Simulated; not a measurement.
# AsLu, PBE: a self-consistent calculation at fixed positions

Program: an electronic-structure code (development build), plane waves with its own PAW datasets. The cell is a known structure type with other elements put in, then strained and with its atoms displaced. It was generated, and needn't be a real material.

## Input

Lengths are in Å, energies in eV and positions fractional. Keys for the starting density, mixing and convergence are left out.

```yaml
crystal:
  lattice:
    - [0.006056, 2.843365, 2.835217]
    - [2.833048, 0.00267, 2.838603]
    - [2.844509, 2.858211, -0.00879]
  atoms:
    - { symbol: As, position: [0.494293, 0.452257, 0.483766] }
    - { symbol: Lu, position: [0.923045, 0.016267, 0.994832] }
kpoints:
  mp_grid: { grid: [6, 6, 6], shift: [0.5, 0.5, 0.5] }
magnetization:
  spin_polarized: false
scf:
  occupations: { method: fermi_dirac, width: 0.0264 }
  lower_state_search: "off"
hamiltonian:
  pseudopotentials: { kind: paw }
  xc: pbe
basis:
  ecutwfc: 420
```

## Result

- Free energy: -19591.2317 eV per cell, -9795.6159 eV per atom (its zero depends on the PAW datasets)
- Energy extrapolated to zero smearing: -19591.2315 eV per cell
- Valence electrons: 40
- k-points at the start of the run: 108
- Spin: not polarised

Electrons near each atom are the smooth valence density's integral over a sphere (radii in Å: As 1.40, Lu 1.40). The spheres may overlap, only waves up to 11 Å⁻¹ are summed, and the values aren't ionic charges.

| Atom | Electrons |
|---|---|
| As 1 | 14.32 |
| Lu 2 | 22.88 |

Long-wave Fourier components of the smooth valence density, as its integral over the cell times exp(-iG·r), in electrons:

| h k l | d, Å | Re | Im |
|---|---|---|---|
| 0 0 1 | 3.295 | 7.34 | -0.52 |
| 1 1 1 | 3.282 | 6.78 | 2.69 |
| 0 1 0 | 3.278 | 7.68 | -5.04 |
| 1 0 0 | 3.272 | 5.22 | 8.02 |
| 1 0 1 | 2.849 | 24.1 | 9.53 |
| 1 1 0 | 2.841 | 24.6 | 9.39 |
| 0 1 1 | 2.836 | 25.5 | 2.67 |
| 0 1 -1 | 2.016 | 19.6 | -0.29 |
| 1 1 2 | 2.016 | 17.5 | 9.14 |
| 1 0 -1 | 2.009 | 18.5 | 5.02 |
| 2 1 1 | 2.008 | 14.2 | 13.1 |
| 1 2 1 | 2.005 | 17.2 | 8.65 |
| 1 -1 0 | 2.004 | 17.4 | 5.09 |
| 1 0 2 | 1.722 | 3.22 | 4.07 |

This state isn't known to be the ground state.
